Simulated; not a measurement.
# ONC2H5, a composed functional: a self-consistent calculation at fixed positions

Program: an electronic-structure code (development build), plane waves with its own PAW datasets. The system is an isolated atom, molecule or cluster in a periodic box.

## Input

Lengths are in Å, energies in eV and positions fractional. Keys for the starting density, mixing and convergence are left out.

```yaml
crystal:
  lattice:
    - [10.954291, 0.0, 0.0]
    - [0.0, 10.840719, 0.0]
    - [0.0, 0.0, 9.896637]
  atoms:
    - { symbol: O, position: [0.576731711, 0.639719149, 0.394649554] }
    - { symbol: "N", position: [0.466964358, 0.635522489, 0.472142923] }
    - { symbol: C, position: [0.446436759, 0.53798925, 0.527539857] }
    - { symbol: C, position: [0.517160237, 0.41855292, 0.519376039] }
    - { symbol: H, position: [0.643454497, 0.636514381, 0.462979422] }
    - { symbol: H, position: [0.356545503, 0.53376384, 0.586295433] }
    - { symbol: H, position: [0.494426858, 0.371254485, 0.431136345] }
    - { symbol: H, position: [0.605444462, 0.449943685, 0.51125186] }
    - { symbol: H, position: [0.50593206, 0.360280851, 0.605350446] }
kpoints:
  mp_grid: { grid: [1, 1, 1], shift: [0.0, 0.0, 0.0] }
magnetization:
  spin_polarized: false
scf:
  occupations: { method: fermi_dirac }
  lower_state_search: "off"
hamiltonian:
  pseudopotentials: { kind: paw }
  xc: { exchange: r2scan, correlation: pbe }
basis:
  ecutwfc: 500
```

## Result

- Free energy: -1534.7789 eV per cell, -170.5310 eV per atom (its zero depends on the PAW datasets)
- Energy extrapolated to zero smearing: -1534.7789 eV per cell
- Valence electrons: 24
- k-points at the start of the run: 1
- Spin: not polarised

Electrons near each atom are the smooth valence density's integral over a sphere (radii in Å: O 0.95, N 1.02, C 1.06, H 0.66). The spheres may overlap, only waves up to 11 Å⁻¹ are summed, and the values aren't ionic charges.

| Atom | Electrons |
|---|---|
| O 1 | 5.93 |
| N 2 | 5.55 |
| C 3 | 4.99 |
| C 4 | 4.82 |
| H 5 | 0.99 |
| H 6 | 0.82 |
| H 7 | 0.93 |
| H 8 | 0.97 |
| H 9 | 0.91 |

Long-wave Fourier components of the smooth valence density, as its integral over the cell times exp(-iG·r), in electrons:

| h k l | d, Å | Re | Im |
|---|---|---|---|
| 1 0 0 | 10.954 | -21.3 | 1.39 |
| 0 1 0 | 10.841 | -17.6 | 6.55 |
| 0 0 1 | 9.897 | -21.1 | -2.97 |
| 1 1 0 | 7.705 | 14.7 | -6.02 |
| 1 -1 0 | 7.705 | 16.6 | 4.99 |
| 1 0 1 | 7.343 | 20.9 | 1.74 |
| 1 0 -1 | 7.343 | 16.7 | -3.46 |
| 0 1 1 | 7.309 | 19.4 | -4.03 |
| 0 1 -1 | 7.309 | 11.9 | -6.81 |
| 1 1 1 | 6.080 | -18.2 | 4.99 |
| 1 1 -1 | 6.080 | -8.71 | 4.63 |
| 1 -1 1 | 6.080 | -12.6 | -7.00 |
| 1 -1 -1 | 6.080 | -16.2 | -1.66 |
| 2 0 0 | 5.477 | 14.8 | -2.14 |

This state isn't known to be the ground state.
